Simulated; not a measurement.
# Te4Y2Pb4, r2SCAN: a self-consistent calculation at fixed positions

Program: an electronic-structure code (development build), plane waves with its own PAW datasets. The cell is a known structure type with other elements put in, then strained and with its atoms displaced. It was generated, and needn't be a real material.

## Input

Lengths are in Å, energies in eV and positions fractional. Keys for the starting density, mixing and convergence are left out.

```yaml
crystal:
  lattice:
    - [4.865147, 0.027704, 0.029833]
    - [0.027704, 5.001078, -0.050525]
    - [0.071212, -0.120605, 11.705406]
  atoms:
    - { symbol: Te, position: [0.713031, 0.252157, 0.013901] }
    - { symbol: Te, position: [0.227165, 0.80004, 0.001117] }
    - { symbol: Te, position: [0.236796, 0.224831, 0.627737] }
    - { symbol: Te, position: [0.752082, 0.710752, 0.366827] }
    - { symbol: "Y", position: [0.233994, 0.2702, 0.245548] }
    - { symbol: "Y", position: [0.733131, 0.753982, 0.76086] }
    - { symbol: Pb, position: [0.770506, 0.302687, 0.489616] }
    - { symbol: Pb, position: [0.227898, 0.782862, 0.503312] }
    - { symbol: Pb, position: [0.246054, 0.23902, 0.865834] }
    - { symbol: Pb, position: [0.771522, 0.74078, 0.132249] }
kpoints:
  mp_grid: { grid: [4, 4, 2], shift: [0.0, 0.0, 0.0] }
magnetization:
  spin_polarized: false
scf:
  occupations: { method: gaussian, width: 0.2736 }
  lower_state_search: "off"
hamiltonian:
  pseudopotentials: { kind: paw }
  xc: r2scan
basis:
  ecutwfc: 500
```

## Result

- Free energy: -83376.4655 eV per cell, -8337.6466 eV per atom (its zero depends on the PAW datasets)
- Energy extrapolated to zero smearing: -83376.3422 eV per cell
- Valence electrons: 142
- k-points at the start of the run: 20
- Spin: not polarised

Electrons near each atom are the smooth valence density's integral over a sphere (radii in Å: Te 1.40, Y 1.40, Pb 1.40). The spheres may overlap, only waves up to 11 Å⁻¹ are summed, and the values aren't ionic charges.

| Atom | Electrons |
|---|---|
| Te 1 | 14.25 |
| Te 2 | 14.28 |
| Te 3 | 14.29 |
| Te 4 | 14.36 |
| Y 5 | 8.67 |
| Y 6 | 8.65 |
| Pb 7 | 12.29 |
| Pb 8 | 12.23 |
| Pb 9 | 12.22 |
| Pb 10 | 12.28 |

Long-wave Fourier components of the smooth valence density, as its integral over the cell times exp(-iG·r), in electrons:

| h k l | d, Å | Re | Im |
|---|---|---|---|
| 0 0 1 | 11.703 | 1.95 | -2.31 |
| 0 0 2 | 5.851 | 29.0 | -0.94 |
| 0 1 0 | 5.000 | 0.69 | -0.49 |
| 1 0 0 | 4.865 | 4.65 | -0.28 |
| 0 1 -1 | 4.632 | -10.9 | -6.13 |
| 0 1 1 | 4.564 | 22.1 | 5.93 |
| 1 0 1 | 4.512 | 16.9 | -1.23 |
| 1 0 -1 | 4.472 | -23.9 | 1.90 |
| 0 0 3 | 3.901 | 4.41 | -3.72 |
| 0 1 -2 | 3.840 | 8.20 | 3.21 |
| 1 0 2 | 3.764 | -3.72 | -2.22 |
| 0 1 2 | 3.763 | -2.00 | -4.20 |
| 1 0 -2 | 3.718 | 6.32 | 0.48 |
| 1 1 0 | 3.507 | -12.7 | -9.41 |

This state isn't known to be the ground state.
